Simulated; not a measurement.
# ZnI2, HSE06 with spin-orbit coupling: a self-consistent calculation at fixed positions

Program: an electronic-structure code (development build), plane waves with its own PAW datasets. The cell is strained, with displaced atoms. It was generated, and needn't be a real material.

## Input

Lengths are in Å, energies in eV and positions fractional. Keys for the starting density, mixing and convergence are left out.

```yaml
crystal:
  lattice:
    - [4.216473, -0.073912, 0.018491]
    - [-2.172246, 3.691446, -0.042382]
    - [-2.098392, 1.190598, 7.209427]
  atoms:
    - { symbol: Zn, position: [0.000892, 0.939051, 0.04968] }
    - { symbol: I, position: [0.240241, 0.685445, 0.779033] }
    - { symbol: I, position: [0.736252, 0.223607, 0.232129] }
kpoints:
  mp_grid: { grid: [3, 3, 2], shift: [0, 0, 0] }
magnetization:
  noncollinear: true
  spin_orbit: true
scf:
  occupations: { method: fermi_dirac }
hamiltonian:
  pseudopotentials: { kind: paw_fr }
  xc: hse06
basis:
  ecutwfc: 420
```

## Result

The hybrid ran on the mesh above. Its free energy and density were then corrected to a 5×5×3 mesh, by adding the change that a PBE run showed between the two meshes.

- Free energy: -18350.7522 eV per cell, -6116.9174 eV per atom (its zero depends on the PAW datasets)
- Valence electrons: 46
- k-points at the start of the run: 10
- Spin: spinor wavefunctions, with every site's spin moment under 0.01 μB

Electrons near each atom are the smooth valence density's integral over a sphere (radii in Å: Zn 1.40, I 1.40). The spheres may overlap, only waves up to 11 Å⁻¹ are summed, and the values aren't ionic charges.

| Atom | Electrons |
|---|---|
| Zn 1 | 10.85 |
| I 2 | 15.07 |
| I 3 | 15.12 |

Long-wave Fourier components of the smooth valence density, as the integral over the cell of the density times exp(-iG·r), in electrons:

| h k l | d, Å | Re | Im |
|---|---|---|---|
| 0 0 1 | 7.229 | 15.0 | -3.38 |
| 1 -1 -1 | 3.644 | 8.79 | -0.62 |
| 0 0 2 | 3.614 | -14.8 | -3.78 |
| 0 1 0 | 3.612 | 5.77 | 2.63 |
| 1 0 0 | 3.547 | 8.75 | -0.09 |
| 1 -1 0 | 3.525 | -13.9 | 1.36 |
| 0 1 1 | 3.443 | -12.9 | -4.97 |
| 1 0 -1 | 3.415 | -13.6 | 0.28 |
| 0 1 -1 | 3.054 | 25.2 | 11.7 |
| 1 -1 -2 | 3.037 | 28.1 | -0.83 |
| 1 0 1 | 2.995 | 27.8 | -1.88 |
| 1 -1 1 | 2.841 | 0.97 | -3.92 |
| 1 0 -2 | 2.771 | 1.28 | 3.89 |
| 0 1 2 | 2.770 | 4.51 | -2.63 |

This state isn't known to be the ground state.
